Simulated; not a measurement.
# Cu4Sn2S6, PBE: a self-consistent calculation at fixed positions

Program: an electronic-structure code (development build), plane waves with its own PAW datasets. The cell is a crystal's, with a point defect. It was generated, and needn't be a real material.

## Input

Lengths are in Å, energies in eV and positions fractional. Keys for the starting density, mixing and convergence are left out.

```yaml
crystal:
  lattice:
    - [3.270333, 5.754053, 0.032713]
    - [3.248514, -5.741452, -0.084741]
    - [2.22729, -0.059744, -6.308662]
  atoms:
    - { symbol: Cu, position: [0.074689, 0.900745, 0.989958] }
    - { symbol: Cu, position: [0.937006, 0.08564, 0.48109] }
    - { symbol: Cu, position: [0.779424, 0.266905, 0.947136] }
    - { symbol: Cu, position: [0.261547, 0.773811, 0.452629] }
    - { symbol: Sn, position: [0.442437, 0.600185, 0.955068] }
    - { symbol: Sn, position: [0.605747, 0.412111, 0.473209] }
    - { symbol: S, position: [0.838286, 0.002133, 0.873776] }
    - { symbol: S, position: [0.002559, 0.83042, 0.340156] }
    - { symbol: S, position: [0.669024, 0.123814, 0.293451] }
    - { symbol: S, position: [0.136613, 0.660799, 0.833082] }
    - { symbol: S, position: [0.438448, 0.279589, 0.855759] }
    - { symbol: S, position: [0.299472, 0.482091, 0.340311] }
kpoints:
  mp_grid: { grid: [4, 4, 3], shift: [0.0, 0.5, 0.0] }
magnetization:
  spin_polarized: false
scf:
  occupations: { method: fermi_dirac }
  lower_state_search: "off"
hamiltonian:
  pseudopotentials: { kind: paw }
  xc: pbe
total_charge: -1
basis:
  ecutwfc: 420
```

## Result

- Free energy: -43954.8917 eV per cell, -3662.9076 eV per atom (its zero depends on the PAW datasets)
- Energy extrapolated to zero smearing: -43954.8293 eV per cell
- Valence electrons: 141
- k-points at the start of the run: 24
- Spin: not polarised

Electrons near each atom are the smooth valence density's integral over a sphere (radii in Å: Cu 1.40, Sn 1.40, S 1.32). The spheres may overlap, only waves up to 11 Å⁻¹ are summed, and the values aren't ionic charges.

| Atom | Electrons |
|---|---|
| Cu 1 | 19.08 |
| Cu 2 | 18.65 |
| Cu 3 | 19.03 |
| Cu 4 | 18.87 |
| Sn 5 | 12.47 |
| Sn 6 | 12.36 |
| S 7 | 5.63 |
| S 8 | 5.61 |
| S 9 | 5.47 |
| S 10 | 5.51 |
| S 11 | 5.59 |
| S 12 | 5.51 |

Long-wave Fourier components of the smooth valence density, as its integral over the cell times exp(-iG·r), in electrons:

| h k l | d, Å | Re | Im |
|---|---|---|---|
| 0 0 1 | 6.290 | 1.87 | -0.59 |
| 1 -1 0 | 5.747 | -6.17 | -1.78 |
| 1 0 0 | 5.432 | 16.0 | -0.11 |
| 0 1 0 | 5.385 | 13.1 | 1.49 |
| 0 1 1 | 4.907 | 3.66 | -7.22 |
| 1 0 1 | 4.876 | -3.40 | 8.16 |
| 1 -1 -1 | 4.286 | 0.28 | -8.09 |
| 1 -1 1 | 4.200 | -0.59 | -7.64 |
| 1 0 -1 | 3.621 | 7.13 | 8.94 |
| 0 1 -1 | 3.581 | -8.30 | -0.46 |
| 2 -1 0 | 3.264 | -1.36 | -1.37 |
| 1 -2 0 | 3.234 | -2.44 | 0.48 |
| 1 1 1 | 3.220 | 0.38 | 2.93 |
| 0 1 2 | 3.176 | 12.3 | 1.55 |

This state isn't known to be the ground state.
